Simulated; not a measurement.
# LiBa2IrO6, a composed functional: a self-consistent calculation at fixed positions

Program: an electronic-structure code (development build), plane waves with its own PAW datasets. The cell is a crystal's, with a point defect. It was generated, and needn't be a real material.

## Input

Lengths are in Å, energies in eV and positions fractional. Keys for the starting density, mixing and convergence are left out.

```yaml
crystal:
  lattice:
    - [-0.056431, 4.09375, 4.117211]
    - [4.169087, -0.10864, 4.169421]
    - [4.100804, 4.077676, -0.040357]
  atoms:
    - { symbol: Li, position: [0.502645, 0.490758, 0.501246] }
    - { symbol: Ba, position: [0.243046, 0.241882, 0.220079] }
    - { symbol: Ba, position: [0.764107, 0.726404, 0.738124] }
    - { symbol: Ir, position: [0.029827, 0.01649, 0.968792] }
    - { symbol: O, position: [0.722985, 0.234611, 0.247702] }
    - { symbol: O, position: [0.275923, 0.766119, 0.192566] }
    - { symbol: O, position: [0.220478, 0.788892, 0.783255] }
    - { symbol: O, position: [0.764763, 0.220875, 0.766063] }
    - { symbol: O, position: [0.269513, 0.205981, 0.742061] }
    - { symbol: O, position: [0.739459, 0.730923, 0.25732] }
kpoints:
  mp_grid: { grid: [2, 2, 2], shift: [0, 0, 0] }
magnetization:
  spin_polarized: false
scf:
  occupations: { method: fermi_dirac }
hamiltonian:
  pseudopotentials: { kind: paw }
  xc:
    exchange: pbe
    correlation: pbe
    exx: { coeff: 0.445, omega: 0.266 }
total_charge: 2
basis:
  ecutwfc: 420
```

## Result

The hybrid ran on the mesh above. Its free energy and density were then corrected to a 4×4×4 mesh, by adding the change that a PBE run showed between the two meshes.

- Free energy: -27474.0868 eV per cell, -2747.4087 eV per atom (its zero depends on the PAW datasets)
- Valence electrons: 74
- k-points at the start of the run: 8
- Spin: not polarised

Electrons near each atom are the smooth valence density's integral over a sphere (radii in Å: Li 1.40, Ba 1.40, Ir 1.40, O 0.95). The spheres may overlap, only waves up to 11 Å⁻¹ are summed, and the values aren't ionic charges.

| Atom | Electrons |
|---|---|
| Li 1 | 2.95 |
| Ba 2 | 7.26 |
| Ba 3 | 7.25 |
| Ir 4 | 16.74 |
| O 5 | 5.45 |
| O 6 | 5.53 |
| O 7 | 5.72 |
| O 8 | 5.54 |
| O 9 | 5.67 |
| O 10 | 5.41 |

Long-wave Fourier components of the smooth valence density, as its integral over the cell times exp(-iG·r), in electrons:

| h k l | d, Å | Re | Im |
|---|---|---|---|
| 0 1 0 | 4.886 | 14.3 | -1.46 |
| 1 0 0 | 4.805 | 9.98 | -2.10 |
| 0 0 1 | 4.781 | 14.3 | 2.63 |
| 1 1 1 | 4.719 | 13.5 | -1.34 |
| 1 1 0 | 4.163 | 12.9 | -5.84 |
| 0 1 1 | 4.162 | 14.1 | 4.23 |
| 1 0 1 | 4.138 | 14.0 | -0.58 |
| 1 -1 0 | 2.979 | 9.28 | -4.41 |
| 0 1 -1 | 2.968 | 9.36 | -3.71 |
| 1 2 1 | 2.947 | 9.88 | -1.59 |
| 1 0 -1 | 2.940 | 8.14 | -8.82 |
| 2 1 1 | 2.903 | 7.75 | -0.38 |
| 1 1 2 | 2.891 | 9.26 | 3.91 |
| 0 2 1 | 2.536 | 4.94 | 1.26 |

This state isn't known to be the ground state.
